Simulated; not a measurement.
# TaS2, LDA: a self-consistent calculation at fixed positions

Program: an electronic-structure code (development build), plane waves with its own PAW datasets. The cell matches entry 1536584 of the Crystallography Open Database, at 0.996 times its volume per atom.

## Input

Lengths are in Å, energies in eV and positions fractional. Keys for the starting density, mixing and convergence are left out.

```yaml
crystal:
  lattice:
    - [-1.644423, 2.835919, 0.0]
    - [1.644423, 0.0, 11.235811]
    - [1.644423, 2.835919, 0.0]
  atoms:
    - { symbol: Ta, position: [0.92, 0.0, 0.92] }
    - { symbol: S, position: [0.3584, 0.1928, 0.1656] }
    - { symbol: S, position: [0.1656, 0.8072, 0.3584] }
kpoints:
  mp_grid: { grid: [6, 2, 6], shift: [0.0, 0.0, 0.0] }
magnetization:
  spin_polarized: false
scf:
  occupations: { method: cold, width: 0.0768 }
  lower_state_search: "off"
hamiltonian:
  pseudopotentials: { kind: paw }
  xc: lda
basis:
  ecutwfc: 420
```

## Result

- Free energy: -11420.9266 eV per cell, -3806.9755 eV per atom (its zero depends on the PAW datasets)
- Energy extrapolated to zero smearing: -11420.9269 eV per cell
- Valence electrons: 25
- k-points at the start of the run: 26
- Spin: not polarised

Electrons near each atom are the smooth valence density's integral over a sphere (radii in Å: Ta 1.40, S 1.32). The spheres may overlap, only waves up to 11 Å⁻¹ are summed, and the values aren't ionic charges.

| Atom | Electrons |
|---|---|
| Ta 1 | 10.75 |
| S 2 | 4.97 |
| S 3 | 4.97 |

Long-wave Fourier components of the smooth valence density, as its integral over the cell times exp(-iG·r), in electrons:

| h k l | d, Å | Re | Im |
|---|---|---|---|
| 0 1 0 | 11.236 | 16.2 | 0.00 |
| 0 2 0 | 5.618 | 3.26 | 0.00 |
| 0 3 0 | 3.745 | 1.89 | 0.00 |
| 1 0 1 | 2.836 | -1.28 | 5.71 |
| 0 0 1 | 2.823 | 4.90 | -0.80 |
| 0 1 1 | 2.823 | 4.90 | -0.80 |
| 1 0 0 | 2.823 | 4.90 | -0.80 |
| 1 -1 0 | 2.823 | 4.90 | -0.80 |
| 0 4 0 | 2.809 | 6.44 | 0.00 |
| 1 1 1 | 2.750 | 1.59 | 5.06 |
| 1 -1 1 | 2.750 | 1.59 | 5.06 |
| 0 1 -1 | 2.660 | 4.85 | -3.60 |
| 0 2 1 | 2.660 | 4.85 | 3.60 |
| 1 1 0 | 2.660 | 4.85 | 3.60 |

This state isn't known to be the ground state.
